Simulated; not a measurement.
# MgLa, r2SCAN: a self-consistent calculation at fixed positions

Program: an electronic-structure code (development build), plane waves with its own PAW datasets. The cell matches entry 9008820 of the Crystallography Open Database, at 1.011 times its volume per atom.

## Input

Lengths are in Å, energies in eV and positions fractional. Keys for the starting density, mixing and convergence are left out.

```yaml
crystal:
  lattice:
    - [3.97985876, 0.0, 0.0]
    - [0.0, 3.97985876, 0.0]
    - [0.0, 0.0, 3.97985876]
  atoms:
    - { symbol: Mg, position: [0.0, 0.0, 0.0] }
    - { symbol: La, position: [0.5, 0.5, 0.5] }
kpoints:
  mp_grid: { grid: [5, 5, 5], shift: [0.5, 0.5, 0.5] }
magnetization:
  spin_polarized: false
scf:
  occupations: { method: methfessel_paxton, width: 0.0338 }
  lower_state_search: "off"
hamiltonian:
  pseudopotentials: { kind: paw }
  xc: r2scan
basis:
  ecutwfc: 500
```

## Result

- Free energy: -8191.2686 eV per cell, -4095.6343 eV per atom (its zero depends on the PAW datasets)
- Energy extrapolated to zero smearing: -8191.2685 eV per cell
- Valence electrons: 21
- k-points at the start of the run: 10
- Spin: not polarised

Electrons near each atom are the smooth valence density's integral over a sphere (radii in Å: Mg 1.40, La 1.40). The spheres may overlap, only waves up to 11 Å⁻¹ are summed, and the values aren't ionic charges.

| Atom | Electrons |
|---|---|
| Mg 1 | 8.86 |
| La 2 | 8.18 |

Long-wave Fourier components of the smooth valence density, as its integral over the cell times exp(-iG·r), in electrons:

| h k l | d, Å | Re | Im |
|---|---|---|---|
| 0 0 1 | 3.980 | 2.11 | 0.00 |
| 0 1 0 | 3.980 | 2.11 | 0.00 |
| 1 0 0 | 3.980 | 2.11 | 0.00 |
| 0 1 1 | 2.814 | 10.3 | 0.00 |
| 0 1 -1 | 2.814 | 10.3 | 0.00 |
| 1 0 1 | 2.814 | 10.3 | 0.00 |
| 1 0 -1 | 2.814 | 10.3 | 0.00 |
| 1 1 0 | 2.814 | 10.3 | 0.00 |
| 1 -1 0 | 2.814 | 10.3 | 0.00 |
| 1 1 1 | 2.298 | 3.91 | 0.00 |
| 1 1 -1 | 2.298 | 3.91 | 0.00 |
| 1 -1 1 | 2.298 | 3.91 | 0.00 |
| 1 -1 -1 | 2.298 | 3.91 | 0.00 |
| 0 0 2 | 1.990 | 7.21 | 0.00 |

This state isn't known to be the ground state.
